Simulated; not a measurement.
# F6SrMnCs2, r2SCAN: a self-consistent calculation at fixed positions

Program: an electronic-structure code (development build), plane waves with its own PAW datasets. The cell is a known structure type with other elements put in, at an estimated volume. It was generated, and needn't be a real material.

## Input

Lengths are in Å, energies in eV and positions fractional. Keys for the starting density, mixing and convergence are left out.

```yaml
crystal:
  lattice:
    - [0.0, 4.527564, 4.527564]
    - [4.527564, 0.0, 4.527564]
    - [4.527564, 4.527564, 0.0]
  atoms:
    - { symbol: F, position: [0.785, 0.215, 0.215] }
    - { symbol: F, position: [0.215, 0.785, 0.215] }
    - { symbol: F, position: [0.215, 0.785, 0.785] }
    - { symbol: F, position: [0.785, 0.215, 0.785] }
    - { symbol: F, position: [0.215, 0.215, 0.785] }
    - { symbol: F, position: [0.785, 0.785, 0.215] }
    - { symbol: Sr, position: [0.5, 0.5, 0.5] }
    - { symbol: Mn, position: [0.0, 0.0, 0.0] }
    - { symbol: Cs, position: [0.25, 0.25, 0.25] }
    - { symbol: Cs, position: [0.75, 0.75, 0.75] }
kpoints:
  mp_grid: { grid: [4, 4, 4], shift: [0.0, 0.0, 0.0] }
magnetization:
  spin_polarized: false
scf:
  occupations: { method: fermi_dirac }
  lower_state_search: "off"
hamiltonian:
  pseudopotentials: { kind: paw }
  xc: r2scan
basis:
  ecutwfc: 500
```

## Result

- Free energy: -23701.3426 eV per cell, -2370.1343 eV per atom (its zero depends on the PAW datasets)
- Energy extrapolated to zero smearing: -23701.2098 eV per cell
- Valence electrons: 85
- k-points at the start of the run: 8
- Spin: not polarised

Electrons near each atom are the smooth valence density's integral over a sphere (radii in Å: F 0.96, Sr 1.40, Mn 1.40, Cs 1.40). The spheres may overlap, only waves up to 11 Å⁻¹ are summed, and the values aren't ionic charges.

| Atom | Electrons |
|---|---|
| F 1 | 6.74 |
| F 2 | 6.74 |
| F 3 | 6.74 |
| F 4 | 6.74 |
| F 5 | 6.74 |
| F 6 | 6.74 |
| Sr 7 | 7.96 |
| Mn 8 | 15.29 |
| Cs 9 | 6.69 |
| Cs 10 | 6.69 |

Long-wave Fourier components of the smooth valence density, as its integral over the cell times exp(-iG·r), in electrons:

| h k l | d, Å | Re | Im |
|---|---|---|---|
| 0 0 1 | 5.228 | 14.4 | 0.00 |
| 0 1 0 | 5.228 | 14.4 | 0.00 |
| 1 0 0 | 5.228 | 14.4 | 0.00 |
| 1 1 1 | 5.228 | 14.4 | 0.00 |
| 0 1 1 | 4.528 | 22.5 | 0.00 |
| 1 0 1 | 4.528 | 22.5 | 0.00 |
| 1 1 0 | 4.528 | 22.5 | 0.00 |
| 0 1 -1 | 3.201 | 13.2 | 0.00 |
| 1 0 -1 | 3.201 | 13.2 | 0.00 |
| 1 1 2 | 3.201 | 13.2 | 0.00 |
| 1 2 1 | 3.201 | 13.2 | 0.00 |
| 1 -1 0 | 3.201 | 13.2 | 0.00 |
| 2 1 1 | 3.201 | 13.2 | 0.00 |
| 0 1 2 | 2.730 | 3.77 | 0.00 |

This state isn't known to be the ground state.
